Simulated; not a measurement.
# Nb3Si6, r2SCAN +U: a self-consistent calculation at fixed positions

Program: an electronic-structure code (development build), plane waves with its own PAW datasets. The cell is a known structure type with other elements put in, at an estimated volume. It was generated, and needn't be a real material.

## Input

Lengths are in Å, energies in eV and positions fractional. Keys for the starting density, mixing and convergence are left out.

```yaml
crystal:
  lattice:
    - [2.42227376, 4.19549755, 0.0]
    - [-2.42227376, 4.19549755, 0.0]
    - [0.0, 0.0, 7.47494832]
  atoms:
    - { symbol: Nb, position: [0.5, 0.5, 0.5] }
    - { symbol: Nb, position: [0.5, 0.0, 0.83333] }
    - { symbol: Nb, position: [0.0, 0.5, 0.16667] }
    - { symbol: Si, position: [0.167, 0.167, 0.5] }
    - { symbol: Si, position: [0.833, 0.334, 0.83333] }
    - { symbol: Si, position: [0.666, 0.167, 0.16667] }
    - { symbol: Si, position: [0.833, 0.833, 0.5] }
    - { symbol: Si, position: [0.167, 0.666, 0.83333] }
    - { symbol: Si, position: [0.334, 0.833, 0.16667] }
kpoints:
  mp_grid: { grid: [4, 4, 3], shift: [0.0, 0.0, 0.5] }
magnetization:
  spin_polarized: false
scf:
  occupations: { method: gaussian, width: 0.034 }
  lower_state_search: "off"
hamiltonian:
  pseudopotentials: { kind: paw }
  xc: r2scan
  hubbard:
    projectors: all-electron-ortho-atomic
    sites: [{ species: Nb, l: d, u_eff: 3.61 }]
basis:
  ecutwfc: 500
```

## Result

- Free energy: -17514.2882 eV per cell, -1946.0320 eV per atom (its zero depends on the PAW datasets)
- Energy extrapolated to zero smearing: -17514.2860 eV per cell
- Valence electrons: 63
- k-points at the start of the run: 8
- Spin: not polarised

Electrons near each atom are the smooth valence density's integral over a sphere (radii in Å: Nb 1.40, Si 1.40). The spheres may overlap, only waves up to 11 Å⁻¹ are summed, and the values aren't ionic charges.

| Atom | Electrons |
|---|---|
| Nb 1 | 11.25 |
| Nb 2 | 11.25 |
| Nb 3 | 11.25 |
| Si 4 | 3.30 |
| Si 5 | 3.30 |
| Si 6 | 3.30 |
| Si 7 | 3.30 |
| Si 8 | 3.30 |
| Si 9 | 3.30 |

Eigenvalues of the Hubbard occupation matrices (for one spin):

- Nb 1 4d: 0.36 0.43 0.44 0.47 0.52
- Nb 2 4d: 0.36 0.43 0.44 0.47 0.52
- Nb 3 4d: 0.36 0.43 0.44 0.47 0.52

Long-wave Fourier components of the smooth valence density, as its integral over the cell times exp(-iG·r), in electrons:

| h k l | d, Å | Re | Im |
|---|---|---|---|
| 0 1 0 | 4.196 | -6.97 | 0.00 |
| 1 0 0 | 4.196 | -6.97 | 0.00 |
| 1 1 0 | 4.196 | -6.97 | 0.00 |
| 0 1 1 | 3.659 | 6.52 | 11.3 |
| 0 1 -1 | 3.659 | 6.52 | -11.3 |
| 1 0 1 | 3.659 | 6.52 | -11.3 |
| 1 0 -1 | 3.659 | 6.52 | 11.3 |
| 1 1 1 | 3.659 | -13.0 | 0.00 |
| 1 1 -1 | 3.659 | -13.0 | 0.00 |
| 0 1 2 | 2.791 | -5.39 | 9.34 |
| 0 1 -2 | 2.791 | -5.39 | -9.34 |
| 1 0 2 | 2.791 | -5.39 | -9.34 |
| 1 0 -2 | 2.791 | -5.39 | 9.34 |
| 1 1 2 | 2.791 | 10.8 | 0.00 |

This state isn't known to be the ground state.
